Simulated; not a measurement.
# Ba2Ge2CdGa, HSE06: a self-consistent calculation at fixed positions

Program: an electronic-structure code (development build), plane waves with its own PAW datasets. The cell is a crystal's, with a point defect. It was generated, and needn't be a real material.

## Input

Lengths are in Å, energies in eV and positions fractional. Keys for the starting density, mixing and convergence are left out.

```yaml
crystal:
  lattice:
    - [4.551389, 0.023586, -0.028586]
    - [-2.255268, 3.937837, -0.141941]
    - [-0.057173, -0.360808, 9.520108]
  atoms:
    - { symbol: Ba, position: [0.050551, 0.007244, 0.014649] }
    - { symbol: Ba, position: [0.014184, 0.992676, 0.529557] }
    - { symbol: Ge, position: [0.318222, 0.655054, 0.7561] }
    - { symbol: Ge, position: [0.634332, 0.322029, 0.2647] }
    - { symbol: Cd, position: [0.361711, 0.693291, 0.258475] }
    - { symbol: Ga, position: [0.666161, 0.308606, 0.746309] }
kpoints:
  mp_grid: { grid: [3, 3, 1], shift: [0, 0, 0] }
magnetization:
  spin_polarized: false
scf:
  occupations: { method: fermi_dirac, width: 0.0971 }
hamiltonian:
  pseudopotentials: { kind: paw }
  xc: hse06
basis:
  ecutwfc: 420
```

## Result

The hybrid ran on the mesh above. Its free energy and density were then corrected to a 5×5×2 mesh, by adding the change that a PBE run showed between the two meshes.

- Free energy: -32544.4338 eV per cell, -5424.0723 eV per atom (its zero depends on the PAW datasets)
- Valence electrons: 81
- k-points at the start of the run: 5
- Spin: not polarised

Electrons near each atom are the smooth valence density's integral over a sphere (radii in Å: Ba 1.40, Ge 1.40, Cd 1.40, Ga 1.40). The spheres may overlap, only waves up to 11 Å⁻¹ are summed, and the values aren't ionic charges.

| Atom | Electrons |
|---|---|
| Ba 1 | 7.39 |
| Ba 2 | 7.40 |
| Ge 3 | 12.91 |
| Ge 4 | 12.97 |
| Cd 5 | 18.93 |
| Ga 6 | 11.98 |

Long-wave Fourier components of the smooth valence density, as its integral over the cell times exp(-iG·r), in electrons:

| h k l | d, Å | Re | Im |
|---|---|---|---|
| 0 0 1 | 9.498 | -1.94 | -5.82 |
| 0 0 2 | 4.749 | -39.4 | 0.96 |
| 1 0 0 | 3.958 | -17.4 | -6.83 |
| 0 1 0 | 3.941 | -10.1 | 4.13 |
| 1 -1 0 | 3.925 | -14.3 | 2.66 |
| 0 1 -1 | 3.744 | -4.21 | -0.46 |
| 1 0 -1 | 3.718 | 3.37 | -9.68 |
| 1 -1 1 | 3.664 | 2.42 | 0.19 |
| 1 -1 -1 | 3.591 | -1.13 | 0.13 |
| 1 0 1 | 3.591 | -1.42 | 6.01 |
| 0 1 1 | 3.544 | 5.40 | 1.02 |
| 0 0 3 | 3.166 | 4.85 | 5.27 |
| 0 1 -2 | 3.155 | 26.0 | -0.09 |
| 1 0 -2 | 3.116 | 30.3 | 6.98 |

This state isn't known to be the ground state.
